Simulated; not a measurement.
# Mo, RPBE with spin-orbit coupling: a self-consistent calculation at fixed positions

Program: an electronic-structure code (development build), plane waves with its own PAW datasets. The cell is a known structure type with other elements put in, then strained and with its atoms displaced. It was generated, and needn't be a real material.

## Input

Lengths are in Å, energies in eV and positions fractional. Keys for the starting density, mixing and convergence are left out.

```yaml
crystal:
  lattice:
    - [-1.723073, 1.744219, 1.419906]
    - [1.768998, -1.718891, 1.444872]
    - [1.637489, 1.633306, -1.389204]
  atoms:
    - { symbol: Mo, position: [0.942649, 0.792421, 0.970466] }
kpoints:
  mp_grid: { grid: [8, 8, 8], shift: [0.0, 0.0, 0.5] }
magnetization:
  noncollinear: true
  spin_orbit: true
scf:
  occupations: { method: methfessel_paxton, width: 0.0265 }
hamiltonian:
  pseudopotentials: { kind: paw_fr }
  xc: rpbe
basis:
  ecutwfc: 420
```

## Result

- Free energy: -4963.9384 eV per cell, -4963.9384 eV per atom (its zero depends on the PAW datasets)
- Energy extrapolated to zero smearing: -4963.9384 eV per cell
- Valence electrons: 14
- k-points at the start of the run: 256
- Spin: spinor wavefunctions, with every site's spin moment under 0.01 μB

Electrons near each atom are the smooth valence density's integral over a sphere (radii in Å: Mo 1.40). The spheres may overlap, only waves up to 11 Å⁻¹ are summed, and the values aren't ionic charges.

| Atom | Electrons |
|---|---|
| Mo 1 | 12.76 |

Long-wave Fourier components of the smooth valence density, as its integral over the cell times exp(-iG·r), in electrons:

| h k l | d, Å | Re | Im |
|---|---|---|---|
| 1 -1 0 | 2.459 | 3.54 | -4.89 |
| 0 0 1 | 2.337 | 5.49 | 1.03 |
| 0 1 0 | 2.227 | 1.36 | 5.00 |
| 1 0 0 | 2.204 | 4.76 | 1.79 |
| 0 1 -1 | 2.163 | 2.15 | 4.43 |
| 1 0 -1 | 2.156 | 4.82 | 0.85 |
| 1 -1 -1 | 1.701 | 1.31 | -2.78 |
| 1 -1 1 | 1.687 | 2.19 | -2.08 |
| 1 1 -1 | 1.432 | 0.17 | 1.87 |
| 1 -2 0 | 1.376 | -1.07 | -1.33 |
| 2 -1 0 | 1.360 | 1.36 | -0.90 |
| 1 -2 1 | 1.357 | -0.76 | -1.41 |
| 2 -1 -1 | 1.352 | 1.14 | -1.10 |
| 0 1 1 | 1.341 | 0.12 | 1.54 |

This state isn't known to be the ground state.
